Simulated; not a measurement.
# Nb6C5, a composed functional: a self-consistent calculation at fixed positions

Program: an electronic-structure code (development build), plane waves with its own PAW datasets. The cell matches entry 1536531 of the Crystallography Open Database, at 0.983 times its volume per atom.

## Input

Lengths are in Å, energies in eV and positions fractional. Keys for the starting density, mixing and convergence are left out.

```yaml
crystal:
  lattice:
    - [2.70799523, 4.69064347, 0.0]
    - [2.70799523, -4.69064347, 0.0]
    - [1.80522409, 0.0, -5.1062837]
  atoms:
    - { symbol: Nb, position: [0.9133, 0.5697, 0.2532] }
    - { symbol: Nb, position: [0.4303, 0.0867, 0.7468] }
    - { symbol: Nb, position: [0.0867, 0.4303, 0.7468] }
    - { symbol: Nb, position: [0.5697, 0.9133, 0.2532] }
    - { symbol: C, position: [0.1667, 0.8333, 0.5] }
    - { symbol: C, position: [0.8333, 0.1667, 0.5] }
    - { symbol: C, position: [0.3333, 0.6667, 0.0] }
    - { symbol: C, position: [0.6667, 0.3333, 0.0] }
    - { symbol: Nb, position: [0.2554, 0.2554, 0.2628] }
    - { symbol: Nb, position: [0.7446, 0.7446, 0.7372] }
    - { symbol: C, position: [0.5, 0.5, 0.5] }
kpoints:
  mp_grid: { grid: [4, 4, 4], shift: [0.5, 0.5, 0.5] }
magnetization:
  spin_polarized: false
scf:
  occupations: { method: fermi_dirac }
  lower_state_search: "off"
hamiltonian:
  pseudopotentials: { kind: paw }
  xc:
    exchange: { pbe: { weight: 1.0, kappa: 0.592, mu: 0.1136 } }
    correlation: pbe
basis:
  ecutwfc: 420
```

## Result

- Free energy: -28110.5141 eV per cell, -2555.5013 eV per atom (its zero depends on the PAW datasets)
- Energy extrapolated to zero smearing: -28110.4530 eV per cell
- Valence electrons: 98
- k-points at the start of the run: 20
- Spin: not polarised

Electrons near each atom are the smooth valence density's integral over a sphere (radii in Å: Nb 1.40, C 1.06). The spheres may overlap, only waves up to 11 Å⁻¹ are summed, and the values aren't ionic charges.

| Atom | Electrons |
|---|---|
| Nb 1 | 11.77 |
| Nb 2 | 11.77 |
| Nb 3 | 11.77 |
| Nb 4 | 11.77 |
| C 5 | 4.05 |
| C 6 | 4.05 |
| C 7 | 4.02 |
| C 8 | 4.02 |
| Nb 9 | 11.75 |
| Nb 10 | 11.75 |
| C 11 | 4.06 |

Long-wave Fourier components of the smooth valence density, as its integral over the cell times exp(-iG·r), in electrons:

| h k l | d, Å | Re | Im |
|---|---|---|---|
| 0 0 1 | 5.106 | -5.77 | 0.00 |
| 1 -1 0 | 4.691 | -5.40 | 0.00 |
| 0 1 0 | 4.485 | -4.76 | 0.00 |
| 1 0 0 | 4.485 | -4.76 | 0.00 |
| 0 1 1 | 4.000 | -3.84 | 0.00 |
| 1 0 1 | 4.000 | -3.84 | 0.00 |
| 1 -1 1 | 3.454 | -3.58 | 0.00 |
| 1 -1 -1 | 3.454 | -3.58 | 0.00 |
| 0 1 -1 | 2.966 | -1.53 | 0.00 |
| 1 0 -1 | 2.966 | -1.53 | 0.00 |
| 1 -2 0 | 2.667 | -1.15 | 0.00 |
| 2 -1 0 | 2.667 | -1.15 | 0.00 |
| 1 1 1 | 2.667 | -2.33 | 0.00 |
| 0 1 2 | 2.565 | 0.42 | 0.00 |

This state isn't known to be the ground state.
